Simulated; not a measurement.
# Cr4Cl8, r2SCAN: a self-consistent calculation at fixed positions

Program: an electronic-structure code (development build), plane waves with its own PAW datasets. The cell is strained, with displaced atoms. It was generated, and needn't be a real material.

## Input

Lengths are in Å, energies in eV and positions fractional. Keys for the starting density, mixing and convergence are left out.

```yaml
crystal:
  lattice:
    - [5.860148, -0.015369, 0.016754]
    - [-0.017041, 6.473566, -0.023204]
    - [0.019564, -0.024437, 6.807152]
  atoms:
    - { symbol: Cr, position: [0.986263, 0.00093, 0.006646], spin: 3.0 }
    - { symbol: Cr, position: [0.02179, 0.992675, 0.47127], spin: -3.0 }
    - { symbol: Cr, position: [0.49417, 0.522805, 0.249147], spin: 3.0 }
    - { symbol: Cr, position: [0.493594, 0.496947, 0.77401], spin: -3.0 }
    - { symbol: Cl, position: [0.307463, 0.371785, 0.003006], spin: 0.0 }
    - { symbol: Cl, position: [0.288833, 0.355356, 0.495143], spin: 0.0 }
    - { symbol: Cl, position: [0.722879, 0.654567, 0.997558], spin: 0.0 }
    - { symbol: Cl, position: [0.734237, 0.656518, 0.494608], spin: 0.0 }
    - { symbol: Cl, position: [0.780284, 0.122897, 0.236688], spin: 0.0 }
    - { symbol: Cl, position: [0.770873, 0.148906, 0.75308], spin: 0.0 }
    - { symbol: Cl, position: [0.233963, 0.868488, 0.214504], spin: 0.0 }
    - { symbol: Cl, position: [0.235793, 0.852012, 0.75574], spin: 0.0 }
kpoints:
  mp_grid: { grid: [3, 3, 3], shift: [0.5, 0.0, 0.5] }
magnetization:
  spin_polarized: true
scf:
  occupations: { method: gaussian, width: 0.2975 }
hamiltonian:
  pseudopotentials: { kind: paw }
  xc: r2scan
basis:
  ecutwfc: 500
```

## Result

- Free energy: -22214.3353 eV per cell, -1851.1946 eV per atom (its zero depends on the PAW datasets)
- Energy extrapolated to zero smearing: -22214.3317 eV per cell
- Valence electrons: 112
- k-points at the start of the run: 14
- Spin: collinear
- Total spin moment of the cell: about 0.0 μB

Electrons near each atom are the smooth valence density's integral over a sphere (radii in Å: Cr 1.40, Cl 1.28). The spheres may overlap, only waves up to 11 Å⁻¹ are summed, and the values aren't ionic charges. The spin moments are the program's own, from other spheres that don't overlap.

| Atom | Electrons | Spin moment, μB |
|---|---|---|
| Cr 1 | 13.49 | 3.11 |
| Cr 2 | 13.07 | -3.34 |
| Cr 3 | 13.31 | 3.22 |
| Cr 4 | 13.42 | -3.05 |
| Cl 5 | 6.49 | 0.00 |
| Cl 6 | 6.31 | -0.01 |
| Cl 7 | 6.36 | 0.01 |
| Cl 8 | 6.29 | -0.01 |
| Cl 9 | 6.42 | 0.03 |
| Cl 10 | 6.27 | 0.00 |
| Cl 11 | 6.40 | 0.02 |
| Cl 12 | 6.28 | -0.01 |

Long-wave Fourier components of the smooth valence density, as the integral over the cell of the density times exp(-iG·r), in electrons:

| h k l | d, Å | Re | Im |
|---|---|---|---|
| 0 0 1 | 6.807 | 4.37 | -3.13 |
| 0 1 0 | 6.473 | 1.08 | 3.16 |
| 1 0 0 | 5.860 | -2.20 | -1.16 |
| 0 1 -1 | 4.708 | -2.72 | 3.58 |
| 0 1 1 | 4.674 | 1.22 | -2.94 |
| 1 0 1 | 4.454 | -2.49 | -0.89 |
| 1 0 -1 | 4.429 | -1.95 | 4.40 |
| 1 -1 0 | 4.356 | 49.1 | 1.38 |
| 1 1 0 | 4.333 | 48.6 | 0.83 |
| 1 -1 1 | 3.684 | 2.79 | -1.23 |
| 1 1 -1 | 3.656 | 5.89 | 3.31 |
| 1 1 1 | 3.654 | 2.64 | 0.04 |
| 1 -1 -1 | 3.654 | -0.64 | 6.40 |
| 0 0 2 | 3.404 | 0.22 | 4.15 |

This state isn't known to be the ground state.
